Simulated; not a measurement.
# Ge2O10Li2Ta2, PBE: a self-consistent calculation at fixed positions

Program: an electronic-structure code (development build), plane waves with its own PAW datasets. The cell is disordered. It was generated, and needn't be a real material.

## Input

Lengths are in Å, energies in eV and positions fractional. Keys for the starting density, mixing and convergence are left out.

```yaml
crystal:
  lattice:
    - [6.365095, 0.650534, 0.223716]
    - [-0.861403, 6.540843, -0.221406]
    - [-0.109712, 1.302106, 5.40365]
  atoms:
    - { symbol: Ge, position: [0.130153, 0.017207, 0.769006] }
    - { symbol: Ge, position: [0.242738, 0.124879, 0.280234] }
    - { symbol: O, position: [0.142939, 0.817652, 0.165287] }
    - { symbol: O, position: [0.982709, 0.235749, 0.005826] }
    - { symbol: O, position: [0.861488, 0.617078, 0.41221] }
    - { symbol: O, position: [0.827643, 0.949206, 0.018929] }
    - { symbol: O, position: [0.787462, 0.402938, 0.234889] }
    - { symbol: O, position: [0.511096, 0.342808, 0.391927] }
    - { symbol: O, position: [0.966808, 0.258687, 0.478762] }
    - { symbol: O, position: [0.241578, 0.344346, 0.558725] }
    - { symbol: O, position: [0.937922, 0.703288, 0.708773] }
    - { symbol: O, position: [0.912575, 0.664445, 0.060374] }
    - { symbol: Li, position: [0.481417, 0.678261, 0.142618] }
    - { symbol: Li, position: [0.303828, 0.657203, 0.69141] }
    - { symbol: Ta, position: [0.670876, 0.965988, 0.466879] }
    - { symbol: Ta, position: [0.583265, 0.281697, 0.874698] }
kpoints:
  mp_grid: { grid: [3, 3, 4], shift: [0.5, 0.0, 0.5] }
magnetization:
  spin_polarized: false
scf:
  occupations: { method: fermi_dirac, width: 0.0633 }
  lower_state_search: "off"
hamiltonian:
  pseudopotentials: { kind: paw }
  xc: pbe
basis:
  ecutwfc: 420
```

## Result

- Free energy: -34502.8475 eV per cell, -2156.4280 eV per atom (its zero depends on the PAW datasets)
- Energy extrapolated to zero smearing: -34502.7622 eV per cell
- Valence electrons: 120
- k-points at the start of the run: 18
- Spin: not polarised

Electrons near each atom are the smooth valence density's integral over a sphere (radii in Å: Ge 1.40, O 0.95, Li 1.40, Ta 1.40). The spheres may overlap, only waves up to 11 Å⁻¹ are summed, and the values aren't ionic charges.

| Atom | Electrons |
|---|---|
| Ge 1 | 12.58 |
| Ge 2 | 12.58 |
| O 3 | 5.37 |
| O 4 | 5.35 |
| O 5 | 5.25 |
| O 6 | 5.32 |
| O 7 | 5.26 |
| O 8 | 5.35 |
| O 9 | 5.34 |
| O 10 | 5.38 |
| O 11 | 5.32 |
| O 12 | 5.21 |
| Li 13 | 2.40 |
| Li 14 | 2.50 |
| Ta 15 | 10.47 |
| Ta 16 | 10.49 |

Long-wave Fourier components of the smooth valence density, as its integral over the cell times exp(-iG·r), in electrons:

| h k l | d, Å | Re | Im |
|---|---|---|---|
| 0 1 0 | 6.460 | 15.7 | -17.1 |
| 1 0 0 | 6.393 | 18.2 | 2.20 |
| 0 0 1 | 5.439 | -4.55 | -7.16 |
| 0 1 1 | 4.653 | 0.09 | 8.58 |
| 1 -1 0 | 4.635 | 14.5 | -22.5 |
| 1 1 0 | 4.458 | -2.23 | -1.34 |
| 1 0 1 | 4.238 | 9.03 | 6.00 |
| 1 0 -1 | 4.053 | 3.79 | -0.23 |
| 0 1 -1 | 3.797 | 5.25 | 0.97 |
| 1 1 1 | 3.781 | 7.67 | 9.50 |
| 1 -1 -1 | 3.743 | 0.73 | -11.8 |
| 1 -1 1 | 3.346 | -4.36 | -5.22 |
| 0 2 0 | 3.230 | -7.88 | -2.24 |
| 2 0 0 | 3.196 | -4.87 | -6.33 |

This state isn't known to be the ground state.
